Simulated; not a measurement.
# Y6TeP2, r2SCAN: a self-consistent calculation at fixed positions

Program: an electronic-structure code (development build), plane waves with its own PAW datasets. The cell is a known structure type with other elements put in, at an estimated volume. It was generated, and needn't be a real material.

## Input

Lengths are in Å, energies in eV and positions fractional. Keys for the starting density, mixing and convergence are left out.

```yaml
crystal:
  lattice:
    - [8.084254, 0.0, 0.0]
    - [-4.042127, 7.001174, 0.0]
    - [0.0, 0.0, 4.155096]
  atoms:
    - { symbol: "Y", position: [0.236, 0.0, 0.0] }
    - { symbol: "Y", position: [0.764, 0.764, 0.0] }
    - { symbol: "Y", position: [0.0, 0.236, 0.0] }
    - { symbol: "Y", position: [0.597, 0.0, 0.5] }
    - { symbol: "Y", position: [0.403, 0.403, 0.5] }
    - { symbol: "Y", position: [0.0, 0.597, 0.5] }
    - { symbol: Te, position: [0.0, 0.0, 0.5] }
    - { symbol: P, position: [0.3333, 0.6667, 0.0] }
    - { symbol: P, position: [0.6667, 0.3333, 0.0] }
kpoints:
  mp_grid: { grid: [3, 3, 4], shift: [0.0, 0.0, 0.0] }
magnetization:
  spin_polarized: false
scf:
  occupations: { method: fermi_dirac }
  lower_state_search: "off"
hamiltonian:
  pseudopotentials: { kind: paw }
  xc: r2scan
basis:
  ecutwfc: 500
```

## Result

- Free energy: -31678.7628 eV per cell, -3519.8625 eV per atom (its zero depends on the PAW datasets)
- Energy extrapolated to zero smearing: -31678.6299 eV per cell
- Valence electrons: 92
- k-points at the start of the run: 12
- Spin: not polarised

Electrons near each atom are the smooth valence density's integral over a sphere (radii in Å: Y 1.40, Te 1.40, P 1.39). The spheres may overlap, only waves up to 11 Å⁻¹ are summed, and the values aren't ionic charges.

| Atom | Electrons |
|---|---|
| Y 1 | 9.04 |
| Y 2 | 9.04 |
| Y 3 | 9.04 |
| Y 4 | 8.77 |
| Y 5 | 8.77 |
| Y 6 | 8.77 |
| Te 7 | 14.55 |
| P 8 | 4.33 |
| P 9 | 4.33 |

Long-wave Fourier components of the smooth valence density, as its integral over the cell times exp(-iG·r), in electrons:

| h k l | d, Å | Re | Im |
|---|---|---|---|
| 0 1 0 | 7.001 | 15.1 | 0.00 |
| 1 0 0 | 7.001 | 15.1 | 0.00 |
| 1 -1 0 | 7.001 | 15.1 | 0.00 |
| 0 0 1 | 4.155 | -5.45 | 0.00 |
| 1 1 0 | 4.042 | 2.87 | 1.81 |
| 1 -2 0 | 4.042 | 2.87 | 1.81 |
| 2 -1 0 | 4.042 | 2.87 | -1.81 |
| 0 1 1 | 3.573 | -1.76 | 0.00 |
| 0 1 -1 | 3.573 | -1.76 | 0.00 |
| 1 0 1 | 3.573 | -1.76 | 0.00 |
| 1 0 -1 | 3.573 | -1.76 | 0.00 |
| 1 -1 1 | 3.573 | -1.76 | 0.00 |
| 1 -1 -1 | 3.573 | -1.76 | 0.00 |
| 0 2 0 | 3.501 | 12.4 | 0.00 |

This state isn't known to be the ground state.
